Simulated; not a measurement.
# Ba, PBE: a self-consistent calculation at fixed positions

Program: an electronic-structure code (development build), plane waves with its own PAW datasets. The cell is a known structure type with other elements put in, at an estimated volume. It was generated, and needn't be a real material.

## Input

Lengths are in Å, energies in eV and positions fractional. Keys for the starting density, mixing and convergence are left out.

```yaml
crystal:
  lattice:
    - [0.0, 2.780363, 2.780363]
    - [2.780363, 0.0, 2.780363]
    - [2.780363, 2.780363, 0.0]
  atoms:
    - { symbol: Ba, position: [0.0, 0.0, 0.0] }
kpoints:
  mp_grid: { grid: [6, 6, 6], shift: [0.0, 0.0, 0.0] }
magnetization:
  spin_polarized: false
scf:
  occupations: { method: fermi_dirac }
  lower_state_search: "off"
hamiltonian:
  pseudopotentials: { kind: paw }
  xc: pbe
basis:
  ecutwfc: 420
```

## Result

- Free energy: -5949.2682 eV per cell, -5949.2682 eV per atom (its zero depends on the PAW datasets)
- Energy extrapolated to zero smearing: -5949.2406 eV per cell
- Valence electrons: 10
- k-points at the start of the run: 16
- Spin: not polarised

Electrons near each atom are the smooth valence density's integral over a sphere (radii in Å: Ba 1.40). The spheres may overlap, only waves up to 11 Å⁻¹ are summed, and the values aren't ionic charges.

| Atom | Electrons |
|---|---|
| Ba 1 | 7.43 |

Long-wave Fourier components of the smooth valence density, as its integral over the cell times exp(-iG·r), in electrons:

| h k l | d, Å | Re | Im |
|---|---|---|---|
| 0 1 0 | 3.211 | 3.77 | 0.00 |
| 1 0 0 | 3.211 | 3.77 | 0.00 |
| 0 0 1 | 3.211 | 3.77 | 0.00 |
| 1 1 1 | 3.211 | 3.77 | 0.00 |
| 0 1 1 | 2.780 | 2.94 | 0.00 |
| 1 0 1 | 2.780 | 2.94 | 0.00 |
| 1 1 0 | 2.780 | 2.94 | 0.00 |
| 1 -1 0 | 1.966 | 0.87 | 0.00 |
| 0 1 -1 | 1.966 | 0.87 | 0.00 |
| 1 0 -1 | 1.966 | 0.87 | 0.00 |
| 1 1 2 | 1.966 | 0.87 | 0.00 |
| 1 2 1 | 1.966 | 0.87 | 0.00 |
| 2 1 1 | 1.966 | 0.87 | 0.00 |
| 1 -1 1 | 1.677 | 0.14 | 0.00 |

This state isn't known to be the ground state.
